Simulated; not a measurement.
# LuBi2O4Cl, a composed functional: a self-consistent calculation at fixed positions

Program: an electronic-structure code (development build), plane waves with its own PAW datasets. The cell is a crystal's, with a point defect. It was generated, and needn't be a real material.

## Input

Lengths are in Å, energies in eV and positions fractional. Keys for the starting density, mixing and convergence are left out.

```yaml
crystal:
  lattice:
    - [3.958042, -0.100463, -0.069864]
    - [-0.100463, 3.98565, -0.00535]
    - [-0.165892, -0.012704, 8.823889]
  atoms:
    - { symbol: Lu, position: [0.029308, 0.028021, 0.989374] }
    - { symbol: Bi, position: [0.488584, 0.489702, 0.741965] }
    - { symbol: Bi, position: [0.551645, 0.491736, 0.265113] }
    - { symbol: O, position: [0.494645, 0.017464, 0.871274] }
    - { symbol: O, position: [0.971801, 0.53706, 0.854797] }
    - { symbol: O, position: [0.468584, 0.996034, 0.1495] }
    - { symbol: O, position: [0.013919, 0.493234, 0.147191] }
    - { symbol: Cl, position: [0.963072, 0.989097, 0.507473] }
kpoints:
  mp_grid: { grid: [5, 5, 2], shift: [0.0, 0.5, 0.5] }
magnetization:
  spin_polarized: false
scf:
  occupations: { method: fermi_dirac }
  lower_state_search: "off"
hamiltonian:
  pseudopotentials: { kind: paw }
  xc:
    exchange: { pbe: { weight: 1.0, kappa: 1.078, mu: 0.1309 } }
    correlation: { pbe: { weight: 1.0, beta: 0.0312 } }
total_charge: -1
basis:
  ecutwfc: 420
```

## Result

- Free energy: -42498.9815 eV per cell, -5312.3727 eV per atom (its zero depends on the PAW datasets)
- Energy extrapolated to zero smearing: -42498.9447 eV per cell
- Valence electrons: 87
- k-points at the start of the run: 25
- Spin: not polarised

Electrons near each atom are the smooth valence density's integral over a sphere (radii in Å: Lu 1.40, Bi 1.40, O 0.95, Cl 1.28). The spheres may overlap, only waves up to 11 Å⁻¹ are summed, and the values aren't ionic charges.

| Atom | Electrons |
|---|---|
| Lu 1 | 23.10 |
| Bi 2 | 12.91 |
| Bi 3 | 12.87 |
| O 4 | 5.73 |
| O 5 | 5.73 |
| O 6 | 5.70 |
| O 7 | 5.70 |
| Cl 8 | 6.21 |

Long-wave Fourier components of the smooth valence density, as its integral over the cell times exp(-iG·r), in electrons:

| h k l | d, Å | Re | Im |
|---|---|---|---|
| 0 0 1 | 8.819 | 29.6 | 1.37 |
| 0 0 2 | 4.410 | -0.25 | 3.42 |
| 0 1 0 | 3.982 | 4.28 | -3.74 |
| 1 0 0 | 3.952 | 4.51 | -0.81 |
| 1 0 -1 | 3.657 | 13.2 | -6.37 |
| 0 1 -1 | 3.635 | 16.3 | -4.35 |
| 0 1 1 | 3.623 | 15.7 | -2.17 |
| 1 0 1 | 3.558 | 17.3 | -3.91 |
| 1 0 -2 | 2.998 | 36.4 | -4.94 |
| 0 1 -2 | 2.961 | 36.3 | -3.58 |
| 0 1 2 | 2.949 | 35.9 | -0.62 |
| 0 0 3 | 2.940 | 0.77 | 5.36 |
| 1 0 2 | 2.891 | 31.6 | -2.87 |
| 1 -1 0 | 2.879 | 17.5 | -4.89 |

This state isn't known to be the ground state.
